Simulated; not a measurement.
# Cr2Pb4O10, PBE: a self-consistent calculation at fixed positions

Program: an electronic-structure code (development build), plane waves with its own PAW datasets. The cell is disordered. It was generated, and needn't be a real material.

## Input

Lengths are in Å, energies in eV and positions fractional. Keys for the starting density, mixing and convergence are left out.

```yaml
crystal:
  lattice:
    - [5.942888, 0.85061, 1.33236]
    - [-0.041191, 6.898037, -0.769794]
    - [0.185618, 0.004306, 6.477166]
  atoms:
    - { symbol: Cr, position: [0.25184, 0.149711, 0.985028] }
    - { symbol: Cr, position: [0.812716, 0.3834, 0.278932] }
    - { symbol: Pb, position: [0.480637, 0.702488, 0.119482] }
    - { symbol: Pb, position: [0.117991, 0.313104, 0.595932] }
    - { symbol: O, position: [0.55112, 0.337293, 0.774319] }
    - { symbol: O, position: [0.991115, 0.030757, 0.323134] }
    - { symbol: O, position: [0.802877, 0.780917, 0.449781] }
    - { symbol: O, position: [0.406849, 0.367172, 0.247287] }
    - { symbol: O, position: [0.533892, 0.145232, 0.418275] }
    - { symbol: O, position: [0.221331, 0.505996, 0.950169] }
    - { symbol: O, position: [0.602624, 0.061619, 0.0991] }
    - { symbol: O, position: [0.287371, 0.957702, 0.44838] }
    - { symbol: Pb, position: [0.962322, 0.820059, 0.950802] }
    - { symbol: Pb, position: [0.4194, 0.656179, 0.611987] }
    - { symbol: O, position: [0.801058, 0.147605, 0.832385] }
    - { symbol: O, position: [0.766752, 0.565758, 0.754868] }
kpoints:
  mp_grid: { grid: [3, 3, 3], shift: [0.5, 0.0, 0.5] }
magnetization:
  spin_polarized: false
scf:
  occupations: { method: fermi_dirac }
  lower_state_search: "off"
hamiltonian:
  pseudopotentials: { kind: paw }
  xc: pbe
basis:
  ecutwfc: 420
```

## Result

- Free energy: -60019.2382 eV per cell, -3751.2024 eV per atom (its zero depends on the PAW datasets)
- Energy extrapolated to zero smearing: -60018.8363 eV per cell
- Valence electrons: 144
- k-points at the start of the run: 14
- Spin: not polarised

Electrons near each atom are the smooth valence density's integral over a sphere (radii in Å: Cr 1.40, Pb 1.40, O 0.95). The spheres may overlap, only waves up to 11 Å⁻¹ are summed, and the values aren't ionic charges.

| Atom | Electrons |
|---|---|
| Cr 1 | 12.56 |
| Cr 2 | 12.51 |
| Pb 3 | 11.85 |
| Pb 4 | 11.80 |
| O 5 | 5.23 |
| O 6 | 5.25 |
| O 7 | 5.24 |
| O 8 | 5.34 |
| O 9 | 5.20 |
| O 10 | 5.41 |
| O 11 | 5.29 |
| O 12 | 5.33 |
| Pb 13 | 11.83 |
| Pb 14 | 11.88 |
| O 15 | 5.26 |
| O 16 | 5.39 |

Long-wave Fourier components of the smooth valence density, as its integral over the cell times exp(-iG·r), in electrons:

| h k l | d, Å | Re | Im |
|---|---|---|---|
| 0 1 0 | 6.831 | -5.04 | -9.11 |
| 0 0 1 | 6.220 | 6.88 | -3.69 |
| 1 0 0 | 5.905 | -7.55 | -4.17 |
| 1 0 1 | 4.975 | 8.12 | 3.43 |
| 0 1 -1 | 4.963 | 9.91 | 11.1 |
| 1 1 0 | 4.812 | 2.95 | -8.92 |
| 0 1 1 | 4.305 | 3.27 | -4.69 |
| 1 -1 0 | 4.187 | 13.3 | 1.77 |
| 1 1 1 | 4.030 | -6.79 | 10.9 |
| 1 -1 1 | 4.013 | 2.04 | 1.50 |
| 1 0 -1 | 3.817 | -5.28 | -8.56 |
| 1 1 -1 | 3.616 | 5.72 | 13.9 |
| 0 2 0 | 3.415 | -13.0 | -4.43 |
| 0 2 -1 | 3.191 | -10.8 | -4.50 |

This state isn't known to be the ground state.
